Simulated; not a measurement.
# O6SiF4, r2SCAN: a self-consistent calculation at fixed positions

Program: an electronic-structure code (development build), plane waves with its own PAW datasets. The cell is a stack of two films. It was generated, and needn't be a real material.

## Input

Lengths are in Å, energies in eV and positions fractional. Keys for the starting density, mixing and convergence are left out.

```yaml
crystal:
  lattice:
    - [4.223698, -0.024173, -0.002317]
    - [-1.292305, -3.479117, 0.013895]
    - [-0.00588, -0.04013, 10.683579]
  atoms:
    - { symbol: O, position: [0.612107, 0.488716, 0.077942] }
    - { symbol: O, position: [0.453572, 0.91611, 0.228479] }
    - { symbol: O, position: [0.266813, 0.31278, 0.375601] }
    - { symbol: O, position: [0.284069, 0.331054, 0.066995] }
    - { symbol: O, position: [0.133825, 0.733134, 0.207249] }
    - { symbol: O, position: [0.953146, 0.156897, 0.35559] }
    - { symbol: Si, position: [0.675807, 0.778561, 0.894067] }
    - { symbol: F, position: [0.326095, 0.408685, 0.572278] }
    - { symbol: F, position: [0.65649, 0.393114, 0.8873] }
    - { symbol: F, position: [0.818995, 0.895607, 0.723646] }
    - { symbol: F, position: [0.319316, 0.75793, 0.894007] }
kpoints:
  mp_grid: { grid: [5, 5, 2], shift: [0.0, 0.0, 0.5] }
magnetization:
  spin_polarized: false
scf:
  occupations: { method: fermi_dirac }
  lower_state_search: "off"
hamiltonian:
  pseudopotentials: { kind: paw }
  xc: r2scan
basis:
  ecutwfc: 500
```

## Result

- Free energy: -7266.2495 eV per cell, -660.5681 eV per atom (its zero depends on the PAW datasets)
- Energy extrapolated to zero smearing: -7266.1554 eV per cell
- Valence electrons: 68
- k-points at the start of the run: 25
- Spin: not polarised

Electrons near each atom are the smooth valence density's integral over a sphere (radii in Å: O 0.95, Si 1.40, F 0.96). The spheres may overlap, only waves up to 11 Å⁻¹ are summed, and the values aren't ionic charges.

| Atom | Electrons |
|---|---|
| O 1 | 5.72 |
| O 2 | 5.64 |
| O 3 | 5.64 |
| O 4 | 5.72 |
| O 5 | 5.63 |
| O 6 | 5.68 |
| Si 7 | 7.66 |
| F 8 | 6.41 |
| F 9 | 7.00 |
| F 10 | 6.60 |
| F 11 | 6.91 |

Long-wave Fourier components of the smooth valence density, as its integral over the cell times exp(-iG·r), in electrons:

| h k l | d, Å | Re | Im |
|---|---|---|---|
| 0 0 1 | 10.683 | 10.9 | -4.43 |
| 0 0 2 | 5.342 | -3.49 | 5.22 |
| 1 0 0 | 3.968 | -8.94 | -8.83 |
| 1 0 1 | 3.721 | -20.1 | 1.61 |
| 1 0 -1 | 3.718 | 1.80 | 6.51 |
| 0 0 3 | 3.561 | -0.31 | 5.28 |
| 0 1 0 | 3.486 | -6.99 | -1.59 |
| 0 1 1 | 3.322 | -10.5 | 6.23 |
| 0 1 -1 | 3.307 | -0.46 | 8.94 |
| 1 -1 0 | 3.224 | 9.89 | 4.49 |
| 1 0 2 | 3.188 | -9.53 | -3.99 |
| 1 0 -2 | 3.183 | -4.43 | -7.77 |
| 1 -1 -1 | 3.091 | -7.39 | -14.7 |
| 1 -1 1 | 3.081 | -7.37 | -5.95 |

This state isn't known to be the ground state.
